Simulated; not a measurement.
# ThBa2Cu2S5, r2SCAN: a self-consistent calculation at fixed positions

Program: an electronic-structure code (development build), plane waves with its own PAW datasets. The cell is strained, with displaced atoms. It was generated, and needn't be a real material.

## Input

Lengths are in Å, energies in eV and positions fractional. Keys for the starting density, mixing and convergence are left out.

```yaml
crystal:
  lattice:
    - [-0.09856, 4.057914, 0.078594]
    - [7.126335, -2.191331, 0.01117]
    - [-2.925632, 1.932811, -8.515291]
  atoms:
    - { symbol: Th, position: [0.988615, 0.978638, 0.009601] }
    - { symbol: Ba, position: [0.20665, 0.672377, 0.323105] }
    - { symbol: Ba, position: [0.830805, 0.345665, 0.688843] }
    - { symbol: Cu, position: [0.529412, 0.78566, 0.709544] }
    - { symbol: Cu, position: [0.453665, 0.184021, 0.28544] }
    - { symbol: S, position: [0.132683, 0.978229, 0.692789] }
    - { symbol: S, position: [0.826023, 0.016558, 0.306404] }
    - { symbol: S, position: [0.395122, 0.705287, 0.942122] }
    - { symbol: S, position: [0.61794, 0.287013, 0.059741] }
    - { symbol: S, position: [0.495902, 0.500323, 0.510004] }
kpoints:
  mp_grid: { grid: [5, 3, 2], shift: [0.5, 0.0, 0.0] }
magnetization:
  spin_polarized: false
scf:
  occupations: { method: fermi_dirac }
  lower_state_search: "off"
hamiltonian:
  pseudopotentials: { kind: paw }
  xc: r2scan
basis:
  ecutwfc: 500
```

## Result

- Free energy: -42982.4354 eV per cell, -4298.2435 eV per atom (its zero depends on the PAW datasets)
- Energy extrapolated to zero smearing: -42982.4353 eV per cell
- Valence electrons: 100
- k-points at the start of the run: 16
- Spin: not polarised

Electrons near each atom are the smooth valence density's integral over a sphere (radii in Å: Th 1.40, Ba 1.40, Cu 1.40, S 1.32). The spheres may overlap, only waves up to 11 Å⁻¹ are summed, and the values aren't ionic charges.

| Atom | Electrons |
|---|---|
| Th 1 | 8.60 |
| Ba 2 | 7.35 |
| Ba 3 | 7.34 |
| Cu 4 | 18.67 |
| Cu 5 | 18.59 |
| S 6 | 5.38 |
| S 7 | 5.52 |
| S 8 | 5.51 |
| S 9 | 5.37 |
| S 10 | 5.51 |

Long-wave Fourier components of the smooth valence density, as the integral over the cell of the density times exp(-iG·r), in electrons:

| h k l | d, Å | Re | Im |
|---|---|---|---|
| 0 0 1 | 8.529 | -4.56 | -0.17 |
| 0 1 0 | 6.684 | 14.8 | 2.81 |
| 0 1 -1 | 6.366 | 34.2 | 4.51 |
| 0 1 1 | 4.584 | -19.1 | -4.77 |
| 0 1 -2 | 4.285 | -13.5 | -0.10 |
| 0 0 2 | 4.264 | -26.1 | -1.87 |
| 1 -1 1 | 3.890 | -23.5 | 0.69 |
| 1 0 0 | 3.833 | -26.9 | -1.01 |
| 1 -1 0 | 3.791 | -2.56 | 1.06 |
| 1 0 1 | 3.627 | 0.35 | 2.07 |
| 0 2 -1 | 3.527 | 26.1 | 4.59 |
| 1 0 -1 | 3.379 | 15.3 | 0.41 |
| 0 2 0 | 3.342 | -19.3 | -2.99 |
| 1 -1 2 | 3.332 | 16.5 | -2.17 |

This state isn't known to be the ground state.
